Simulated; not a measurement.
# Ga14As14, r2SCAN: a self-consistent calculation at fixed positions

Program: an electronic-structure code (development build), plane waves with its own PAW datasets. The cell is a slab in vacuum. It was generated, and needn't be a real material.

## Input

Lengths are in Å, energies in eV and positions fractional. Keys for the starting density, mixing and convergence are left out.

```yaml
crystal:
  lattice:
    - [3.905115, 0.0, 0.0]
    - [2.085253, -3.389586, 0.0]
    - [0.0, 0.0, 58.967507]
  atoms:
    - { symbol: Ga, position: [0.152954, 0.095024, 0.021684] }
    - { symbol: Ga, position: [0.489982, 0.411666, 0.076683] }
    - { symbol: Ga, position: [0.853912, 0.706002, 0.131066] }
    - { symbol: Ga, position: [0.206016, 0.041729, 0.187488] }
    - { symbol: Ga, position: [0.61856, 0.348517, 0.24217] }
    - { symbol: Ga, position: [0.95571, 0.638166, 0.298178] }
    - { symbol: Ga, position: [0.317973, 0.980278, 0.357487] }
    - { symbol: Ga, position: [0.66633, 0.278782, 0.411816] }
    - { symbol: Ga, position: [0.030571, 0.600067, 0.469131] }
    - { symbol: Ga, position: [0.389507, 0.886459, 0.52407] }
    - { symbol: Ga, position: [0.744212, 0.227275, 0.580086] }
    - { symbol: Ga, position: [0.103949, 0.504015, 0.636104] }
    - { symbol: Ga, position: [0.505531, 0.834374, 0.692235] }
    - { symbol: Ga, position: [0.863776, 0.128416, 0.747045] }
    - { symbol: As, position: [0.488153, 0.447647, 0.031827] }
    - { symbol: As, position: [0.833139, 0.752542, 0.089603] }
    - { symbol: As, position: [0.208698, 0.048735, 0.147896] }
    - { symbol: As, position: [0.548548, 0.385885, 0.201739] }
    - { symbol: As, position: [0.896791, 0.682964, 0.259795] }
    - { symbol: As, position: [0.292198, 0.988734, 0.313263] }
    - { symbol: As, position: [0.663886, 0.286064, 0.371689] }
    - { symbol: As, position: [0.024871, 0.610086, 0.425376] }
    - { symbol: As, position: [0.36634, 0.911519, 0.481611] }
    - { symbol: As, position: [0.731611, 0.246949, 0.537458] }
    - { symbol: As, position: [0.093368, 0.531818, 0.593906] }
    - { symbol: As, position: [0.456945, 0.859166, 0.650994] }
    - { symbol: As, position: [0.823449, 0.132372, 0.705797] }
    - { symbol: As, position: [0.204184, 0.460627, 0.761893] }
kpoints:
  mp_grid: { grid: [5, 5, 1], shift: [0.5, 0.0, 0.0] }
magnetization:
  spin_polarized: false
scf:
  occupations: { method: fermi_dirac }
  lower_state_search: "off"
hamiltonian:
  pseudopotentials: { kind: paw }
  xc: r2scan
basis:
  ecutwfc: 500
```

## Result

- Free energy: -121175.9470 eV per cell, -4327.7124 eV per atom (its zero depends on the PAW datasets)
- Energy extrapolated to zero smearing: -121175.8429 eV per cell
- Valence electrons: 392
- k-points at the start of the run: 13
- Spin: not polarised

Electrons near each atom are the smooth valence density's integral over a sphere (radii in Å: Ga 1.40, As 1.40). The spheres may overlap, only waves up to 11 Å⁻¹ are summed, and the values aren't ionic charges.

| Atom | Electrons |
|---|---|
| Ga 1 | 12.23 |
| Ga 2 | 12.20 |
| Ga 3 | 12.15 |
| Ga 4 | 12.32 |
| Ga 5 | 12.15 |
| Ga 6 | 12.35 |
| Ga 7 | 12.17 |
| Ga 8 | 12.34 |
| Ga 9 | 12.25 |
| Ga 10 | 12.27 |
| Ga 11 | 12.23 |
| Ga 12 | 12.22 |
| Ga 13 | 12.29 |
| Ga 14 | 12.22 |
| As 15 | 14.33 |
| As 16 | 14.34 |
| As 17 | 14.32 |
| As 18 | 14.35 |
| As 19 | 14.33 |
| As 20 | 14.26 |
| As 21 | 14.36 |
| As 22 | 14.32 |
| As 23 | 14.35 |
| As 24 | 14.33 |
| As 25 | 14.32 |
| As 26 | 14.32 |
| As 27 | 14.33 |
| As 28 | 14.09 |

Long-wave Fourier components of the smooth valence density, as its integral over the cell times exp(-iG·r), in electrons:

| h k l | d, Å | Re | Im |
|---|---|---|---|
| 0 0 1 | 58.968 | -77.8 | -63.0 |
| 0 0 2 | 29.484 | -16.1 | -77.2 |
| 0 0 3 | 19.656 | 21.8 | -43.7 |
| 0 0 4 | 14.742 | 16.7 | -4.90 |
| 0 0 5 | 11.793 | -7.64 | -3.01 |
| 0 0 6 | 9.828 | -14.0 | -21.2 |
| 0 0 7 | 8.424 | 3.65 | -24.7 |
| 0 0 8 | 7.371 | 13.0 | -17.7 |
| 0 0 9 | 6.552 | -1.65 | 0.47 |
| 0 0 10 | 5.897 | -3.71 | -1.31 |
| 0 0 11 | 5.361 | -4.87 | -26.2 |
| 0 0 12 | 4.914 | 6.16 | -22.7 |
| 0 0 13 | 4.536 | 13.0 | -8.62 |
| 0 0 14 | 4.212 | -3.19 | -6.96 |

This state isn't known to be the ground state.
